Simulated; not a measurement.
# Mn2O4H2, r2SCAN +U: a self-consistent calculation at fixed positions

Program: an electronic-structure code (development build), plane waves with its own PAW datasets. The cell is a known structure type with other elements put in, at an estimated volume. It was generated, and needn't be a real material.

## Input

Lengths are in Å, energies in eV and positions fractional. Keys for the starting density, mixing and convergence are left out.

```yaml
crystal:
  lattice:
    - [4.63565674, 0.0, 0.0]
    - [0.0, 4.15298931, 0.0]
    - [0.0, 0.0, 2.78515122]
  atoms:
    - { symbol: Mn, position: [0.0, 0.27452, 0.0] }
    - { symbol: Mn, position: [0.5, 0.72548, 0.5] }
    - { symbol: O, position: [0.342, 0.4985, 0.0] }
    - { symbol: O, position: [0.842, 0.5015, 0.5] }
    - { symbol: O, position: [0.64559, 0.99916, 0.0] }
    - { symbol: O, position: [0.14559, 0.00084, 0.5] }
    - { symbol: H, position: [0.527874, 0.18762, 0.0] }
    - { symbol: H, position: [0.027874, 0.81238, 0.5] }
kpoints:
  mp_grid: { grid: [4, 4, 6], shift: [0.0, 0.0, 0.0] }
magnetization:
  spin_polarized: true
scf:
  occupations: { method: tetrahedron }
hamiltonian:
  pseudopotentials: { kind: paw }
  xc: r2scan
  hubbard:
    projectors: all-electron-ortho-atomic
    sites: [{ species: Mn, l: d, u_eff: 2.04 }]
basis:
  ecutwfc: 500
```

## Result

- Free energy: -10113.2192 eV per cell, -1264.1524 eV per atom (its zero depends on the PAW datasets)
- Valence electrons: 56
- k-points at the start of the run: 52 (the crystal's symmetry wasn't imposed)
- Spin: collinear
- Total spin moment of the cell: about 8.0 μB

Electrons near each atom are the smooth valence density's integral over a sphere (radii in Å: Mn 1.40, O 0.95, H 0.66). The spheres may overlap, only waves up to 11 Å⁻¹ are summed, and the values aren't ionic charges. The spin moments are the program's own, from other spheres that don't overlap.

| Atom | Electrons | Spin moment, μB |
|---|---|---|
| Mn 1 | 16.10 | 3.29 |
| Mn 2 | 16.10 | 3.29 |
| O 3 | 5.96 | 0.03 |
| O 4 | 5.96 | 0.03 |
| O 5 | 6.08 | 0.02 |
| O 6 | 6.08 | 0.02 |
| H 7 | 1.14 | 0.01 |
| H 8 | 1.14 | 0.01 |

Long-wave Fourier components of the smooth valence density, as the integral over the cell of the density times exp(-iG·r), in electrons:

| h k l | d, Å | Re | Im |
|---|---|---|---|
| 0 1 0 | 4.153 | -3.19 | 0.00 |
| 1 1 0 | 3.093 | 0.10 | -19.6 |
| 1 -1 0 | 3.093 | -0.10 | 19.6 |
| 1 0 1 | 2.387 | 8.03 | -0.24 |
| 1 0 -1 | 2.387 | 8.03 | -0.24 |
| 2 0 0 | 2.318 | 13.1 | -0.66 |
| 0 1 1 | 2.313 | 0.00 | -17.8 |
| 0 1 -1 | 2.313 | 0.00 | -17.8 |
| 0 2 0 | 2.076 | -2.33 | 0.00 |
| 1 1 1 | 2.070 | -3.09 | 10.6 |
| 1 1 -1 | 2.070 | -3.09 | 10.6 |
| 1 -1 1 | 2.070 | -3.09 | 10.6 |
| 1 -1 -1 | 2.070 | -3.09 | 10.6 |
| 2 1 0 | 2.024 | -1.17 | -11.9 |

This state isn't known to be the ground state.
